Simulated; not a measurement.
# Li4, PBE: a self-consistent calculation at fixed positions

Program: an electronic-structure code (development build), plane waves with its own PAW datasets. The system is an isolated atom, molecule or cluster in a periodic box.

## Input

Lengths are in Å, energies in eV and positions fractional. Keys for the starting density, mixing and convergence are left out.

```yaml
crystal:
  lattice:
    - [20.437042, 0.0, 0.0]
    - [0.0, 20.437042, 0.0]
    - [0.0, 0.0, 20.437042]
  atoms:
    - { symbol: Li, position: [0.5, 0.5, 0.5] }
    - { symbol: Li, position: [0.605405724, 0.480958481, 0.459072125] }
    - { symbol: Li, position: [0.386908992, 0.480958481, 0.459072125] }
    - { symbol: Li, position: [0.281503268, 0.5, 0.5] }
kpoints:
  mp_grid: { grid: [1, 1, 1], shift: [0.0, 0.0, 0.0] }
magnetization:
  spin_polarized: false
scf:
  occupations: { method: cold, width: 0.1679 }
  lower_state_search: "off"
hamiltonian:
  pseudopotentials: { kind: paw }
  xc: pbe
basis:
  ecutwfc: 420
```

## Result

- Free energy: -813.9070 eV per cell, -203.4767 eV per atom (its zero depends on the PAW datasets)
- Energy extrapolated to zero smearing: -813.9070 eV per cell
- Valence electrons: 12
- k-points at the start of the run: 1
- Spin: not polarised

Electrons near each atom are the smooth valence density's integral over a sphere (radii in Å: Li 1.40). The spheres may overlap, only waves up to 11 Å⁻¹ are summed, and the values aren't ionic charges.

| Atom | Electrons |
|---|---|
| Li 1 | 2.42 |
| Li 2 | 2.34 |
| Li 3 | 2.42 |
| Li 4 | 2.34 |

Long-wave Fourier components of the smooth valence density, as its integral over the cell times exp(-iG·r), in electrons:

| h k l | d, Å | Re | Im |
|---|---|---|---|
| 0 0 1 | 20.437 | -11.6 | -1.50 |
| 0 1 0 | 20.437 | -11.7 | -0.70 |
| 1 0 0 | 20.437 | -8.20 | -3.04 |
| 0 1 1 | 14.451 | 11.1 | 2.12 |
| 0 1 -1 | 14.451 | 11.4 | -0.79 |
| 1 0 1 | 14.451 | 7.80 | 4.10 |
| 1 0 -1 | 14.451 | 7.97 | 1.84 |
| 1 1 0 | 14.451 | 7.95 | 3.50 |
| 1 -1 0 | 14.451 | 8.02 | 2.44 |
| 1 1 1 | 11.799 | -7.46 | -4.50 |
| 1 1 -1 | 11.799 | -7.85 | -2.31 |
| 1 -1 1 | 11.799 | -7.76 | -3.50 |
| 1 -1 -1 | 11.799 | -7.70 | -1.30 |
| 0 0 2 | 10.219 | 10.4 | 2.73 |

This state isn't known to be the ground state.
